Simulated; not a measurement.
# EuIrI4Si2, a composed functional: a self-consistent calculation at fixed positions

Program: an electronic-structure code (development build), plane waves with its own PAW datasets. The cell is a known structure type with other elements put in, at an estimated volume. It was generated, and needn't be a real material.

## Input

Lengths are in Å, energies in eV and positions fractional. Keys for the starting density, mixing and convergence are left out.

```yaml
crystal:
  lattice:
    - [5.208866, 0.0, 0.0]
    - [0.0, 5.208866, 0.0]
    - [0.0, 0.0, 10.269937]
  atoms:
    - { symbol: Eu, position: [0.0, 0.0, 0.5] }
    - { symbol: Ir, position: [0.0, 0.0, 0.0] }
    - { symbol: I, position: [0.0, 0.5, 0.167] }
    - { symbol: I, position: [0.5, 0.0, 0.167] }
    - { symbol: I, position: [0.0, 0.5, 0.833] }
    - { symbol: I, position: [0.5, 0.0, 0.833] }
    - { symbol: Si, position: [0.5, 0.5, 0.3578] }
    - { symbol: Si, position: [0.5, 0.5, 0.6422] }
kpoints:
  mp_grid: { grid: [4, 4, 2], shift: [0.0, 0.0, 0.5] }
magnetization:
  spin_polarized: false
scf:
  occupations: { method: fermi_dirac, width: 0.041 }
  lower_state_search: standard
hamiltonian:
  pseudopotentials: { kind: paw }
  xc: { exchange: r2scan, correlation: pbesol }
basis:
  ecutwfc: 500
```

## Result

- Free energy: -52172.6521 eV per cell, -6521.5815 eV per atom (its zero depends on the PAW datasets)
- Energy extrapolated to zero smearing: -52172.6117 eV per cell
- Valence electrons: 110
- k-points at the start of the run: 16 (the crystal's symmetry wasn't imposed)
- Spin: not polarised

Electrons near each atom are the smooth valence density's integral over a sphere (radii in Å: Eu 1.40, Ir 1.40, I 1.40, Si 1.40). The spheres may overlap, only waves up to 11 Å⁻¹ are summed, and the values aren't ionic charges.

| Atom | Electrons |
|---|---|
| Eu 1 | 14.53 |
| Ir 2 | 15.45 |
| I 3 | 15.04 |
| I 4 | 15.03 |
| I 5 | 15.04 |
| I 6 | 15.03 |
| Si 7 | 2.65 |
| Si 8 | 2.65 |

Long-wave Fourier components of the smooth valence density, as its integral over the cell times exp(-iG·r), in electrons:

| h k l | d, Å | Re | Im |
|---|---|---|---|
| 0 0 1 | 10.270 | 28.1 | 0.00 |
| 0 1 0 | 5.209 | 22.1 | 0.00 |
| 1 0 0 | 5.209 | 22.1 | 0.00 |
| 0 0 2 | 5.135 | -1.69 | 0.00 |
| 0 1 1 | 4.646 | 3.66 | 0.00 |
| 0 1 -1 | 4.646 | 3.67 | 0.00 |
| 1 0 1 | 4.646 | 3.66 | 0.00 |
| 1 0 -1 | 4.646 | 3.66 | 0.00 |
| 1 1 0 | 3.683 | -21.1 | 0.00 |
| 1 -1 0 | 3.683 | -21.1 | 0.00 |
| 0 1 2 | 3.657 | 23.4 | 0.00 |
| 0 1 -2 | 3.657 | 23.4 | 0.00 |
| 1 0 2 | 3.657 | 23.4 | 0.00 |
| 1 0 -2 | 3.657 | 23.4 | 0.00 |

This state isn't known to be the ground state.
